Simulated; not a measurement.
# Fe2O6La2, PBE +U: a self-consistent calculation at fixed positions

Program: an electronic-structure code (development build), plane waves with its own PAW datasets. The cell matches entry 1542144 of the Crystallography Open Database, at 0.981 times its volume per atom.

## Input

Lengths are in Å, energies in eV and positions fractional. Keys for the starting density, mixing and convergence are left out.

```yaml
crystal:
  lattice:
    - [3.86456851, 3.86456851, 0.0]
    - [3.86456851, -3.86456851, 0.0]
    - [0.0, 0.0, 3.86456851]
  atoms:
    - { symbol: Fe, position: [0.0, 0.5, 0.5], spin: 4.0 }
    - { symbol: Fe, position: [0.5, 0.0, 0.5], spin: -4.0 }
    - { symbol: O, position: [0.0, 0.5, 0.0] }
    - { symbol: O, position: [0.5, 0.0, 0.0] }
    - { symbol: O, position: [0.25, 0.75, 0.5] }
    - { symbol: O, position: [0.75, 0.25, 0.5] }
    - { symbol: O, position: [0.25, 0.25, 0.5] }
    - { symbol: O, position: [0.75, 0.75, 0.5] }
    - { symbol: La, position: [0.0, 0.0, 0.0] }
    - { symbol: La, position: [0.5, 0.5, 0.0] }
kpoints:
  mp_grid: { grid: [4, 4, 5], shift: [0.0, 0.0, 0.0] }
magnetization:
  spin_polarized: true
scf:
  occupations: { method: tetrahedron }
hamiltonian:
  pseudopotentials: { kind: paw }
  xc: pbe
  hubbard:
    projectors: all-electron-ortho-atomic
    sites: [{ species: Fe, l: d, u_eff: 4.38 }]
basis:
  ecutwfc: 420
```

## Result

- Free energy: -24869.9695 eV per cell, -2486.9970 eV per atom (its zero depends on the PAW datasets)
- Valence electrons: 90
- k-points at the start of the run: 18
- Spin: collinear
- Total spin moment of the cell: about 0.0 μB

Electrons near each atom are the smooth valence density's integral over a sphere (radii in Å: Fe 1.40, O 0.95, La 1.40). The spheres may overlap, only waves up to 11 Å⁻¹ are summed, and the values aren't ionic charges. The spin moments are the program's own, from other spheres that don't overlap.

| Atom | Electrons | Spin moment, μB |
|---|---|---|
| Fe 1 | 16.59 | 3.79 |
| Fe 2 | 16.59 | -3.79 |
| O 3 | 5.76 | 0.16 |
| O 4 | 5.76 | -0.16 |
| O 5 | 5.76 | 0.00 |
| O 6 | 5.76 | 0.00 |
| O 7 | 5.76 | 0.00 |
| O 8 | 5.76 | 0.00 |
| La 9 | 8.10 | 0.00 |
| La 10 | 8.10 | 0.00 |

Long-wave Fourier components of the smooth valence density, as the integral over the cell of the density times exp(-iG·r), in electrons:

| h k l | d, Å | Re | Im |
|---|---|---|---|
| 0 0 1 | 3.865 | -24.1 | 0.00 |
| 1 1 0 | 3.865 | -24.1 | 0.00 |
| 1 -1 0 | 3.865 | -24.1 | 0.00 |
| 0 2 0 | 2.733 | 19.4 | 0.00 |
| 1 1 1 | 2.733 | 19.4 | 0.00 |
| 1 1 -1 | 2.733 | 19.4 | 0.00 |
| 1 -1 1 | 2.733 | 19.4 | 0.00 |
| 1 -1 -1 | 2.733 | 19.4 | 0.00 |
| 2 0 0 | 2.733 | 19.4 | 0.00 |
| 0 2 1 | 2.231 | 6.84 | 0.00 |
| 0 2 -1 | 2.231 | 6.84 | 0.00 |
| 2 0 1 | 2.231 | 6.84 | 0.00 |
| 2 0 -1 | 2.231 | 6.84 | 0.00 |
| 0 0 2 | 1.932 | 35.9 | 0.00 |

This state isn't known to be the ground state.
